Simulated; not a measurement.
# Ag6Sb2S5, PBE: a self-consistent calculation at fixed positions

Program: an electronic-structure code (development build), plane waves with its own PAW datasets. The cell is a crystal's, with a point defect. It was generated, and needn't be a real material.

## Input

Lengths are in Å, energies in eV and positions fractional. Keys for the starting density, mixing and convergence are left out.

```yaml
crystal:
  lattice:
    - [5.544192, 3.110614, 2.905011]
    - [-5.504167, 3.130504, 2.807192]
    - [0.037238, -6.320588, 2.943225]
  atoms:
    - { symbol: Ag, position: [0.457656, 0.264703, 0.925706] }
    - { symbol: Ag, position: [0.912793, 0.460915, 0.257237] }
    - { symbol: Ag, position: [0.268492, 0.921916, 0.459726] }
    - { symbol: Ag, position: [0.421057, 0.788582, 0.961409] }
    - { symbol: Ag, position: [0.777505, 0.963635, 0.408971] }
    - { symbol: Ag, position: [0.952685, 0.411194, 0.76634] }
    - { symbol: Sb, position: [0.997981, 0.995077, 0.994632] }
    - { symbol: Sb, position: [0.496842, 0.489768, 0.493191] }
    - { symbol: S, position: [0.571852, 0.23188, 0.243114] }
    - { symbol: S, position: [0.257875, 0.588342, 0.235202] }
    - { symbol: S, position: [0.747076, 0.732382, 0.072247] }
    - { symbol: S, position: [0.744332, 0.075602, 0.750225] }
    - { symbol: S, position: [0.062425, 0.748309, 0.737093] }
kpoints:
  mp_grid: { grid: [3, 3, 3], shift: [0.0, 0.5, 0.0] }
magnetization:
  spin_polarized: false
scf:
  occupations: { method: fermi_dirac }
  lower_state_search: "off"
hamiltonian:
  pseudopotentials: { kind: paw }
  xc: pbe
basis:
  ecutwfc: 420
```

## Result

- Free energy: -63021.7756 eV per cell, -4847.8289 eV per atom (its zero depends on the PAW datasets)
- Energy extrapolated to zero smearing: -63021.7660 eV per cell
- Valence electrons: 174
- k-points at the start of the run: 14
- Spin: not polarised

Electrons near each atom are the smooth valence density's integral over a sphere (radii in Å: Ag 1.40, Sb 1.40, S 1.32). The spheres may overlap, only waves up to 11 Å⁻¹ are summed, and the values aren't ionic charges.

| Atom | Electrons |
|---|---|
| Ag 1 | 18.01 |
| Ag 2 | 18.05 |
| Ag 3 | 17.90 |
| Ag 4 | 18.01 |
| Ag 5 | 18.04 |
| Ag 6 | 18.11 |
| Sb 7 | 13.14 |
| Sb 8 | 12.99 |
| S 9 | 5.47 |
| S 10 | 5.36 |
| S 11 | 5.41 |
| S 12 | 5.42 |
| S 13 | 5.43 |

Long-wave Fourier components of the smooth valence density, as its integral over the cell times exp(-iG·r), in electrons:

| h k l | d, Å | Re | Im |
|---|---|---|---|
| 0 0 1 | 6.438 | 6.65 | -4.14 |
| 1 0 0 | 6.423 | -0.08 | 6.32 |
| 0 1 0 | 6.335 | 3.31 | 3.18 |
| 1 -1 0 | 5.524 | -19.7 | -3.58 |
| 0 1 -1 | 5.476 | -11.6 | -4.23 |
| 1 0 -1 | 5.460 | -12.8 | -4.22 |
| 1 -1 1 | 4.224 | 0.55 | -2.88 |
| 1 -1 -1 | 4.160 | 0.79 | 2.02 |
| 1 1 -1 | 4.112 | -8.64 | -2.16 |
| 1 0 1 | 3.978 | 4.01 | -6.10 |
| 0 1 1 | 3.930 | 6.09 | -7.39 |
| 1 1 0 | 3.906 | 9.29 | -6.29 |
| 2 -1 0 | 3.350 | -38.4 | 14.6 |
| 0 1 -2 | 3.333 | 38.2 | 6.73 |

This state isn't known to be the ground state.
